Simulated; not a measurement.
# La2V2Co2O6, PBE +U: a self-consistent calculation at fixed positions

Program: an electronic-structure code (development build), plane waves with its own PAW datasets. The cell is a known structure type with other elements put in, at an estimated volume. It was generated, and needn't be a real material.

## Input

Lengths are in Å, energies in eV and positions fractional. Keys for the starting density, mixing and convergence are left out.

```yaml
crystal:
  lattice:
    - [0.0, 3.61363987, 0.0]
    - [6.08767611, -1.80681994, 0.0]
    - [1.82034387, 0.0, -6.50046888]
  atoms:
    - { symbol: La, position: [0.65026, 0.30052, 0.91728] }
    - { symbol: La, position: [0.34974, 0.69948, 0.08272] }
    - { symbol: V, position: [0.00608, 0.01216, 0.22541] }
    - { symbol: V, position: [0.99392, 0.98784, 0.77459] }
    - { symbol: Co, position: [0.35744, 0.71488, 0.5652] }
    - { symbol: Co, position: [0.64256, 0.28512, 0.4348] }
    - { symbol: O, position: [0.8345, 0.669, 0.8642] }
    - { symbol: O, position: [0.1655, 0.331, 0.1358] }
    - { symbol: O, position: [0.4941, 0.9882, 0.797] }
    - { symbol: O, position: [0.5059, 0.0118, 0.203] }
    - { symbol: O, position: [0.151, 0.302, 0.7138] }
    - { symbol: O, position: [0.849, 0.698, 0.2862] }
kpoints:
  mp_grid: { grid: [5, 3, 3], shift: [0.0, 0.5, 0.5] }
magnetization:
  spin_polarized: true
scf:
  occupations: { method: fermi_dirac }
hamiltonian:
  pseudopotentials: { kind: paw }
  xc: pbe
  hubbard:
    projectors: all-electron-ortho-atomic
    sites: [{ species: V, l: d, u: 5.73, j: 0.48 }]
basis:
  ecutwfc: 420
```

## Result

- Free energy: -31974.1720 eV per cell, -2664.5143 eV per atom (its zero depends on the PAW datasets)
- Energy extrapolated to zero smearing: -31974.1495 eV per cell
- Valence electrons: 118
- k-points at the start of the run: 23 (the crystal's symmetry wasn't imposed)
- Spin: collinear
- Total spin moment of the cell: about 0.0 μB

Electrons near each atom are the smooth valence density's integral over a sphere (radii in Å: La 1.40, V 1.40, Co 1.39, O 0.95). The spheres may overlap, only waves up to 11 Å⁻¹ are summed, and the values aren't ionic charges. The spin moments are the program's own, from other spheres that don't overlap.

| Atom | Electrons | Spin moment, μB |
|---|---|---|
| La 1 | 8.86 | 0.00 |
| La 2 | 8.86 | 0.00 |
| V 3 | 13.85 | 1.54 |
| V 4 | 13.85 | -1.54 |
| Co 5 | 15.87 | 1.92 |
| Co 6 | 15.87 | -1.92 |
| O 7 | 5.84 | 0.03 |
| O 8 | 5.84 | -0.03 |
| O 9 | 5.99 | 0.01 |
| O 10 | 5.99 | -0.01 |
| O 11 | 5.78 | -0.01 |
| O 12 | 5.78 | 0.01 |

Long-wave Fourier components of the smooth valence density, as its integral over the cell times exp(-iG·r), in electrons:

| h k l | d, Å | Re | Im |
|---|---|---|---|
| 0 0 1 | 6.500 | -2.00 | 0.00 |
| 0 1 0 | 5.862 | 12.7 | 0.00 |
| 0 1 1 | 5.089 | 1.70 | 0.00 |
| 0 1 -1 | 3.866 | 10.6 | 0.00 |
| 1 -1 0 | 3.453 | -3.50 | 0.00 |
| 1 0 0 | 3.453 | -3.50 | 0.00 |
| 0 0 2 | 3.250 | -11.5 | 0.00 |
| 0 1 2 | 3.237 | -12.9 | 0.00 |
| 1 -1 -1 | 3.155 | 17.3 | 0.00 |
| 1 0 1 | 3.155 | 17.3 | 0.00 |
| 0 2 1 | 2.991 | 17.2 | 0.00 |
| 1 -1 1 | 2.954 | 6.51 | 0.00 |
| 1 0 -1 | 2.954 | 6.51 | 0.00 |
| 0 2 0 | 2.931 | -15.5 | 0.00 |

This state isn't known to be the ground state.
